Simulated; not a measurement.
# Ni4Si2O8, PBE +U: a self-consistent calculation at fixed positions

Program: an electronic-structure code (development build), plane waves with its own PAW datasets. The cell matches entry 9000729 of the Crystallography Open Database, at 0.967 times its volume per atom.

## Input

Lengths are in Å, energies in eV and positions fractional. Keys for the starting density, mixing and convergence are left out.

```yaml
crystal:
  lattice:
    - [0.0, 4.00195188, 4.00195188]
    - [4.00195188, 0.0, 4.00195188]
    - [4.00195188, 4.00195188, 0.0]
  atoms:
    - { symbol: Ni, position: [0.5, 0.5, 0.5] }
    - { symbol: Ni, position: [0.0, 0.5, 0.5] }
    - { symbol: Ni, position: [0.5, 0.5, 0.0] }
    - { symbol: Ni, position: [0.5, 0.0, 0.5] }
    - { symbol: Si, position: [0.125, 0.125, 0.125] }
    - { symbol: Si, position: [0.875, 0.875, 0.875] }
    - { symbol: O, position: [0.2435, 0.2435, 0.2435] }
    - { symbol: O, position: [0.2305, 0.7565, 0.7565] }
    - { symbol: O, position: [0.2435, 0.2435, 0.7695] }
    - { symbol: O, position: [0.7565, 0.2305, 0.7565] }
    - { symbol: O, position: [0.7695, 0.2435, 0.2435] }
    - { symbol: O, position: [0.7565, 0.7565, 0.7565] }
    - { symbol: O, position: [0.2435, 0.7695, 0.2435] }
    - { symbol: O, position: [0.7565, 0.7565, 0.2305] }
kpoints:
  mp_grid: { grid: [4, 4, 4], shift: [0.0, 0.0, 0.0] }
magnetization:
  spin_polarized: true
scf:
  occupations: { method: fermi_dirac, width: 0.0758 }
hamiltonian:
  pseudopotentials: { kind: paw }
  xc: pbe
  hubbard:
    projectors: all-electron-ortho-atomic
    sites:
      - { species: Ni, l: d, u_eff: 2.98 }
      - { species: O, l: p, u_eff: 2.17 }
basis:
  ecutwfc: 420
```

## Result

- Free energy: -29163.0937 eV per cell, -2083.0781 eV per atom (its zero depends on the PAW datasets)
- Energy extrapolated to zero smearing: -29163.0937 eV per cell
- Valence electrons: 128
- k-points at the start of the run: 36 (the crystal's symmetry wasn't imposed)
- Spin: collinear
- Total spin moment of the cell: about 8.0 μB

Electrons near each atom are the smooth valence density's integral over a sphere (radii in Å: Ni 1.38, Si 1.40, O 0.95). The spheres may overlap, only waves up to 11 Å⁻¹ are summed, and the values aren't ionic charges. The spin moments are the program's own, from other spheres that don't overlap.

| Atom | Electrons | Spin moment, μB |
|---|---|---|
| Ni 1 | 17.73 | 1.67 |
| Ni 2 | 17.73 | 1.67 |
| Ni 3 | 17.73 | 1.67 |
| Ni 4 | 17.73 | 1.67 |
| Si 5 | 6.92 | 0.01 |
| Si 6 | 6.92 | 0.01 |
| O 7 | 5.91 | 0.12 |
| O 8 | 5.91 | 0.12 |
| O 9 | 5.91 | 0.12 |
| O 10 | 5.91 | 0.12 |
| O 11 | 5.91 | 0.12 |
| O 12 | 5.91 | 0.12 |
| O 13 | 5.91 | 0.12 |
| O 14 | 5.91 | 0.12 |

Long-wave Fourier components of the smooth valence density, as its integral over the cell times exp(-iG·r), in electrons:

| h k l | d, Å | Re | Im |
|---|---|---|---|
| 0 0 1 | 4.621 | -25.6 | 0.00 |
| 0 1 0 | 4.621 | -25.6 | 0.00 |
| 1 0 0 | 4.621 | -25.6 | 0.00 |
| 1 1 1 | 4.621 | 25.6 | 0.00 |
| 0 1 -1 | 2.830 | 1.66 | 0.00 |
| 1 0 -1 | 2.830 | 1.66 | 0.00 |
| 1 1 2 | 2.830 | -1.66 | 0.00 |
| 1 2 1 | 2.830 | -1.66 | 0.00 |
| 1 -1 0 | 2.830 | 1.66 | 0.00 |
| 2 1 1 | 2.830 | -1.66 | 0.00 |
| 0 1 2 | 2.413 | -25.2 | 0.00 |
| 0 2 1 | 2.413 | -25.2 | 0.00 |
| 1 0 2 | 2.413 | -25.2 | 0.00 |
| 1 1 -1 | 2.413 | 25.2 | 0.00 |

This state isn't known to be the ground state.
